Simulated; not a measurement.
# Cu2W2O8, a composed functional: a self-consistent calculation at fixed positions

Program: an electronic-structure code (development build), plane waves with its own PAW datasets. The cell is disordered. It was generated, and needn't be a real material.

## Input

Lengths are in Å, energies in eV and positions fractional. Keys for the starting density, mixing and convergence are left out.

```yaml
crystal:
  lattice:
    - [6.20385, -0.072381, -0.271341]
    - [0.56909, 4.816882, -1.170886]
    - [-0.020259, -0.907326, 5.125171]
  atoms:
    - { symbol: Cu, position: [0.738666, 0.894188, 0.489741] }
    - { symbol: Cu, position: [0.441728, 0.326599, 0.495287] }
    - { symbol: W, position: [0.47523, 0.498956, 0.065414] }
    - { symbol: W, position: [0.08404, 0.129359, 0.108368] }
    - { symbol: O, position: [0.880444, 0.716191, 0.807551] }
    - { symbol: O, position: [0.057015, 0.632589, 0.474801] }
    - { symbol: O, position: [0.171085, 0.610012, 0.790747] }
    - { symbol: O, position: [0.685651, 0.067229, 0.142853] }
    - { symbol: O, position: [0.817951, 0.348421, 0.789873] }
    - { symbol: O, position: [0.585768, 0.789768, 0.820915] }
    - { symbol: O, position: [0.10556, 0.230845, 0.637589] }
    - { symbol: O, position: [0.30503, 0.917155, 0.467913] }
kpoints:
  mp_grid: { grid: [3, 4, 4], shift: [0.5, 0.5, 0.5] }
magnetization:
  spin_polarized: false
scf:
  occupations: { method: fermi_dirac, width: 0.0454 }
  lower_state_search: "off"
hamiltonian:
  pseudopotentials: { kind: paw }
  xc:
    exchange: { pbe: { weight: 1.0, kappa: 0.953, mu: 0.1555 } }
    correlation: { pbe: { weight: 1.0, beta: 0.0643 } }
basis:
  ecutwfc: 420
```

## Result

- Free energy: -38254.7257 eV per cell, -3187.8938 eV per atom (its zero depends on the PAW datasets)
- Energy extrapolated to zero smearing: -38254.6903 eV per cell
- Valence electrons: 114
- k-points at the start of the run: 24
- Spin: not polarised

Electrons near each atom are the smooth valence density's integral over a sphere (radii in Å: Cu 1.40, W 1.40, O 0.95). The spheres may overlap, only waves up to 11 Å⁻¹ are summed, and the values aren't ionic charges.

| Atom | Electrons |
|---|---|
| Cu 1 | 18.20 |
| Cu 2 | 18.36 |
| W 3 | 11.75 |
| W 4 | 11.61 |
| O 5 | 5.33 |
| O 6 | 5.35 |
| O 7 | 5.41 |
| O 8 | 5.36 |
| O 9 | 5.35 |
| O 10 | 5.34 |
| O 11 | 5.32 |
| O 12 | 5.33 |

Long-wave Fourier components of the smooth valence density, as its integral over the cell times exp(-iG·r), in electrons:

| h k l | d, Å | Re | Im |
|---|---|---|---|
| 1 0 0 | 6.170 | -9.50 | 4.91 |
| 0 0 1 | 4.771 | -19.8 | 5.47 |
| 0 1 0 | 4.549 | 1.73 | -3.63 |
| 0 1 -1 | 4.240 | 0.07 | 9.10 |
| 1 1 0 | 3.858 | -5.37 | 20.6 |
| 1 0 1 | 3.775 | 4.33 | 5.18 |
| 1 0 -1 | 3.774 | 11.2 | -8.56 |
| 1 1 -1 | 3.664 | 15.3 | -17.5 |
| 1 -1 0 | 3.493 | 23.1 | 8.79 |
| 1 -1 1 | 3.347 | -3.72 | -1.70 |
| 2 0 0 | 3.085 | 2.00 | -3.59 |
| 0 1 1 | 2.785 | -13.8 | -9.21 |
| 2 1 0 | 2.686 | -17.4 | -27.2 |
| 2 1 -1 | 2.618 | 12.0 | 0.97 |

This state isn't known to be the ground state.
